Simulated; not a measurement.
# NAs, PBE: a self-consistent calculation at fixed positions

Program: an electronic-structure code (development build), plane waves with its own PAW datasets. The cell is a known structure type with other elements put in, at an estimated volume. It was generated, and needn't be a real material.

## Input

Lengths are in Å, energies in eV and positions fractional. Keys for the starting density, mixing and convergence are left out.

```yaml
crystal:
  lattice:
    - [0.0, 2.482422, 2.482422]
    - [2.482422, 0.0, 2.482422]
    - [2.482422, 2.482422, 0.0]
  atoms:
    - { symbol: "N", position: [0.5, 0.5, 0.5] }
    - { symbol: As, position: [0.0, 0.0, 0.0] }
kpoints:
  mp_grid: { grid: [6, 6, 6], shift: [0.0, 0.0, 0.0] }
magnetization:
  spin_polarized: false
scf:
  occupations: { method: gaussian, width: 0.291 }
  lower_state_search: "off"
hamiltonian:
  pseudopotentials: { kind: paw }
  xc: pbe
basis:
  ecutwfc: 420
```

## Result

- Free energy: -5237.6257 eV per cell, -2618.8128 eV per atom (its zero depends on the PAW datasets)
- Energy extrapolated to zero smearing: -5237.6250 eV per cell
- Valence electrons: 20
- k-points at the start of the run: 16
- Spin: not polarised

Electrons near each atom are the smooth valence density's integral over a sphere (radii in Å: N 1.02, As 1.40). The spheres may overlap, only waves up to 11 Å⁻¹ are summed, and the values aren't ionic charges.

| Atom | Electrons |
|---|---|
| N 1 | 4.46 |
| As 2 | 13.48 |

Long-wave Fourier components of the smooth valence density, as its integral over the cell times exp(-iG·r), in electrons:

| h k l | d, Å | Re | Im |
|---|---|---|---|
| 0 0 1 | 2.866 | 6.38 | 0.00 |
| 0 1 0 | 2.866 | 6.38 | 0.00 |
| 1 0 0 | 2.866 | 6.38 | 0.00 |
| 1 1 1 | 2.866 | 6.38 | 0.00 |
| 0 1 1 | 2.482 | 11.4 | 0.00 |
| 1 0 1 | 2.482 | 11.4 | 0.00 |
| 1 1 0 | 2.482 | 11.4 | 0.00 |
| 0 1 -1 | 1.755 | 7.71 | 0.00 |
| 1 0 -1 | 1.755 | 7.71 | 0.00 |
| 1 1 2 | 1.755 | 7.71 | 0.00 |
| 1 2 1 | 1.755 | 7.71 | 0.00 |
| 1 -1 0 | 1.755 | 7.71 | 0.00 |
| 2 1 1 | 1.755 | 7.71 | 0.00 |
| 0 1 2 | 1.497 | 4.18 | 0.00 |

This state isn't known to be the ground state.
